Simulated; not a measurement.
# Mg2Si2O6Li, a composed functional: a self-consistent calculation at fixed positions

Program: an electronic-structure code (development build), plane waves with its own PAW datasets. The cell is a crystal's, with a point defect. It was generated, and needn't be a real material.

## Input

Lengths are in Å, energies in eV and positions fractional. Keys for the starting density, mixing and convergence are left out.

```yaml
crystal:
  lattice:
    - [2.449112, 4.258923, -0.047317]
    - [-2.404197, 4.232991, -0.009364]
    - [-2.455442, 1.371074, 4.709702]
  atoms:
    - { symbol: Mg, position: [0.393653, 0.228393, 0.12017] }
    - { symbol: Mg, position: [0.653731, 0.68877, 0.879243] }
    - { symbol: Si, position: [0.177468, 0.681684, 0.485352] }
    - { symbol: Si, position: [0.836286, 0.310553, 0.509907] }
    - { symbol: O, position: [0.561463, 0.286279, 0.714993] }
    - { symbol: O, position: [0.210269, 0.88724, 0.707008] }
    - { symbol: O, position: [0.934469, 0.507931, 0.725451] }
    - { symbol: O, position: [0.392261, 0.764236, 0.279973] }
    - { symbol: O, position: [0.811084, 0.144063, 0.2599] }
    - { symbol: O, position: [0.088589, 0.400479, 0.303866] }
    - { symbol: Li, position: [0.955343, 0.924343, 0.016637] }
kpoints:
  mp_grid: { grid: [5, 5, 4], shift: [0.0, 0.5, 0.0] }
magnetization:
  spin_polarized: false
scf:
  occupations: { method: cold, width: 0.0399 }
  lower_state_search: "off"
hamiltonian:
  pseudopotentials: { kind: paw }
  xc:
    exchange: { pbe: { weight: 1.0, kappa: 0.905, mu: 0.1607 } }
    correlation: pbe
basis:
  ecutwfc: 420
```

## Result

- Free energy: -8672.2102 eV per cell, -788.3827 eV per atom (its zero depends on the PAW datasets)
- Energy extrapolated to zero smearing: -8672.2101 eV per cell
- Valence electrons: 67
- k-points at the start of the run: 51
- Spin: not polarised

Electrons near each atom are the smooth valence density's integral over a sphere (radii in Å: Mg 1.40, Si 1.40, O 0.95, Li 1.40). The spheres may overlap, only waves up to 11 Å⁻¹ are summed, and the values aren't ionic charges.

| Atom | Electrons |
|---|---|
| Mg 1 | 9.84 |
| Mg 2 | 10.33 |
| Si 3 | 6.02 |
| Si 4 | 5.68 |
| O 5 | 5.91 |
| O 6 | 5.89 |
| O 7 | 5.82 |
| O 8 | 5.92 |
| O 9 | 5.87 |
| O 10 | 5.82 |
| Li 11 | 4.08 |

Long-wave Fourier components of the smooth valence density, as its integral over the cell times exp(-iG·r), in electrons:

| h k l | d, Å | Re | Im |
|---|---|---|---|
| 0 0 1 | 4.699 | 3.51 | -0.31 |
| 1 1 0 | 4.080 | -1.37 | -3.52 |
| 1 0 0 | 4.031 | -3.37 | -0.05 |
| 0 1 1 | 4.028 | -7.51 | -4.04 |
| 1 0 -1 | 3.661 | 0.11 | 3.45 |
| 1 1 1 | 3.616 | -1.56 | 1.62 |
| 0 1 0 | 3.594 | -3.96 | -2.72 |
| 1 1 -1 | 2.730 | -11.3 | 1.25 |
| 0 1 2 | 2.707 | -10.1 | -2.33 |
| 1 0 1 | 2.682 | -13.0 | 3.09 |
| 2 1 0 | 2.456 | 0.39 | -0.72 |
| 1 2 1 | 2.434 | 12.6 | 6.10 |
| 1 -1 -1 | 2.426 | -1.75 | -5.54 |
| 1 0 -2 | 2.369 | 7.36 | -0.93 |

This state isn't known to be the ground state.
